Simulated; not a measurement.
# Co4N2, PBE with spin-orbit coupling: a self-consistent calculation at fixed positions

Program: an electronic-structure code (development build), plane waves with its own PAW datasets. The cell is strained, with displaced atoms. It was generated, and needn't be a real material.

## Input

Lengths are in Å, energies in eV and positions fractional. Keys for the starting density, mixing and convergence are left out.

```yaml
crystal:
  lattice:
    - [2.909542, 0.06079, -0.046785]
    - [0.098115, 4.613611, 0.053892]
    - [-0.071228, 0.050835, 4.344502]
  atoms:
    - { symbol: Co, position: [0.019742, 0.332914, 0.265741], spin: 3, spin_axis: [-0.01639, 0.0117, 0.9998] }
    - { symbol: Co, position: [0.479917, 0.174986, 0.75668], spin: 3, spin_axis: [-0.01639, 0.0117, 0.9998] }
    - { symbol: Co, position: [0.004246, 0.666438, 0.735351], spin: 3, spin_axis: [-0.01639, 0.0117, 0.9998] }
    - { symbol: Co, position: [0.506785, 0.829754, 0.24088], spin: 3, spin_axis: [-0.01639, 0.0117, 0.9998] }
    - { symbol: "N", position: [0.000811, 0.009548, 0.007728] }
    - { symbol: "N", position: [0.495241, 0.499492, 0.512087] }
kpoints:
  mp_grid: { grid: [6, 4, 4], shift: [0.0, 0.5, 0.0] }
magnetization:
  noncollinear: true
  spin_orbit: true
scf:
  occupations: { method: fermi_dirac }
hamiltonian:
  pseudopotentials: { kind: paw_fr }
  xc: pbe
basis:
  ecutwfc: 420
```

## Result

- Free energy: -21272.8670 eV per cell, -3545.4778 eV per atom (its zero depends on the PAW datasets)
- Energy extrapolated to zero smearing: -21272.7675 eV per cell
- Valence electrons: 78
- k-points at the start of the run: 96
- Spin: spinor wavefunctions
- Total spin moment of the cell: about (0.0, 0.0, 0.0) μB

Electrons near each atom are the smooth valence density's integral over a sphere (radii in Å: Co 1.39, N 1.02). The spheres may overlap, only waves up to 11 Å⁻¹ are summed, and the values aren't ionic charges. The spin moments are the program's own, under a smooth weight round each atom that overlaps its neighbours', so an atom can show some of a neighbour's spin and they needn't add up to the total.

| Atom | Electrons | Spin moment (x, y, z), μB |
|---|---|---|
| Co 1 | 17.27 | 0.00, 0.00, 0.04 |
| Co 2 | 17.40 | 0.00, 0.00, -0.03 |
| Co 3 | 17.26 | 0.00, 0.00, -0.03 |
| Co 4 | 17.30 | 0.00, 0.00, 0.03 |
| N 5 | 5.01 | 0.00, 0.00, 0.00 |
| N 6 | 5.11 | 0.00, 0.00, 0.00 |

Long-wave Fourier components of the smooth valence density, as its integral over the cell times exp(-iG·r), in electrons:

| h k l | d, Å | Re | Im |
|---|---|---|---|
| 0 1 0 | 4.609 | -0.96 | -0.50 |
| 0 0 1 | 4.342 | -1.33 | 0.13 |
| 0 1 1 | 3.200 | 9.14 | -0.78 |
| 0 1 -1 | 3.123 | 7.94 | 0.87 |
| 1 0 0 | 2.906 | 0.02 | -3.03 |
| 1 1 0 | 2.507 | -18.9 | 0.49 |
| 1 0 -1 | 2.453 | 1.40 | 0.38 |
| 1 -1 0 | 2.412 | -13.3 | 0.51 |
| 1 0 1 | 2.379 | 2.85 | 0.03 |
| 0 2 0 | 2.305 | -17.7 | 0.03 |
| 1 1 -1 | 2.186 | 35.1 | -1.26 |
| 0 0 2 | 2.171 | -35.8 | -0.79 |
| 1 1 1 | 2.157 | -33.7 | 0.46 |
| 1 -1 -1 | 2.146 | -36.1 | 0.35 |

This state isn't known to be the ground state.
